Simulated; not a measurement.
# FeF6Rb2K, PBE: a self-consistent calculation at fixed positions

Program: an electronic-structure code (development build), plane waves with its own PAW datasets. The cell is a slab in vacuum. It was generated, and needn't be a real material.

## Input

Lengths are in Å, energies in eV and positions fractional. Keys for the starting density, mixing and convergence are left out.

```yaml
crystal:
  lattice:
    - [6.178264, 0.0, 0.0]
    - [3.056024, 5.268531, 0.0]
    - [0.0, 0.0, 20.68975387]
  atoms:
    - { symbol: Fe, position: [0.120677, 0.121217, 0.46276062] }
    - { symbol: F, position: [0.997981, 0.394018, 0.50792326] }
    - { symbol: F, position: [0.402154, 0.993104, 0.51502251] }
    - { symbol: F, position: [0.275287, 0.823579, 0.41660648] }
    - { symbol: F, position: [0.853039, 0.208776, 0.41220454] }
    - { symbol: F, position: [0.269684, 0.273371, 0.41685625] }
    - { symbol: F, position: [0.983412, 0.976425, 0.51060481] }
    - { symbol: Rb, position: [0.49508, 0.44116, 0.52176694] }
    - { symbol: Rb, position: [0.807877, 0.801166, 0.41083137] }
    - { symbol: K, position: [0.812933, 0.78335, 0.58916863] }
kpoints:
  mp_grid: { grid: [4, 4, 1], shift: [0.5, 0.0, 0.0] }
magnetization:
  spin_polarized: true
scf:
  occupations: { method: fermi_dirac }
hamiltonian:
  pseudopotentials: { kind: paw }
  xc: pbe
efield:
  axis: 3
  dipole_correction: true
basis:
  ecutwfc: 420
```

## Result

- Free energy: -17408.9220 eV per cell, -1740.8922 eV per atom (its zero depends on the PAW datasets)
- Energy extrapolated to zero smearing: -17408.8404 eV per cell
- Valence electrons: 85
- k-points at the start of the run: 8
- Spin: collinear
- Total spin moment of the cell: about 1.3 μB

Electrons near each atom are the smooth valence density's integral over a sphere (radii in Å: Fe 1.40, F 0.96, Rb 1.40, K 1.40). The spheres may overlap, only waves up to 11 Å⁻¹ are summed, and the values aren't ionic charges. The spin moments are the program's own, from other spheres that don't overlap.

| Atom | Electrons | Spin moment, μB |
|---|---|---|
| Fe 1 | 17.87 | 1.04 |
| F 2 | 6.78 | 0.03 |
| F 3 | 6.72 | 0.01 |
| F 4 | 6.69 | 0.03 |
| F 5 | 6.72 | 0.02 |
| F 6 | 6.69 | 0.00 |
| F 7 | 6.75 | 0.01 |
| Rb 8 | 7.44 | 0.00 |
| Rb 9 | 7.46 | 0.00 |
| K 10 | 7.82 | 0.00 |

Long-wave Fourier components of the smooth valence density, as its integral over the cell times exp(-iG·r), in electrons:

| h k l | d, Å | Re | Im |
|---|---|---|---|
| 0 0 1 | 20.690 | -78.0 | -11.8 |
| 0 0 2 | 10.345 | 59.5 | 20.1 |
| 0 0 3 | 6.897 | -35.8 | -22.5 |
| 1 0 0 | 5.344 | 18.4 | -7.93 |
| 1 1 0 | 5.315 | -2.96 | -14.2 |
| 0 1 0 | 5.269 | 19.0 | -8.62 |
| 1 0 1 | 5.174 | -22.8 | 4.71 |
| 1 0 -1 | 5.174 | -11.2 | 12.5 |
| 0 0 4 | 5.172 | 13.8 | 18.5 |
| 1 1 1 | 5.148 | -3.15 | 11.6 |
| 1 1 -1 | 5.148 | 7.42 | 17.1 |
| 0 1 1 | 5.106 | -23.4 | 4.79 |
| 0 1 -1 | 5.106 | -11.9 | 13.8 |
| 1 0 2 | 4.748 | 23.6 | -3.00 |

This state isn't known to be the ground state.
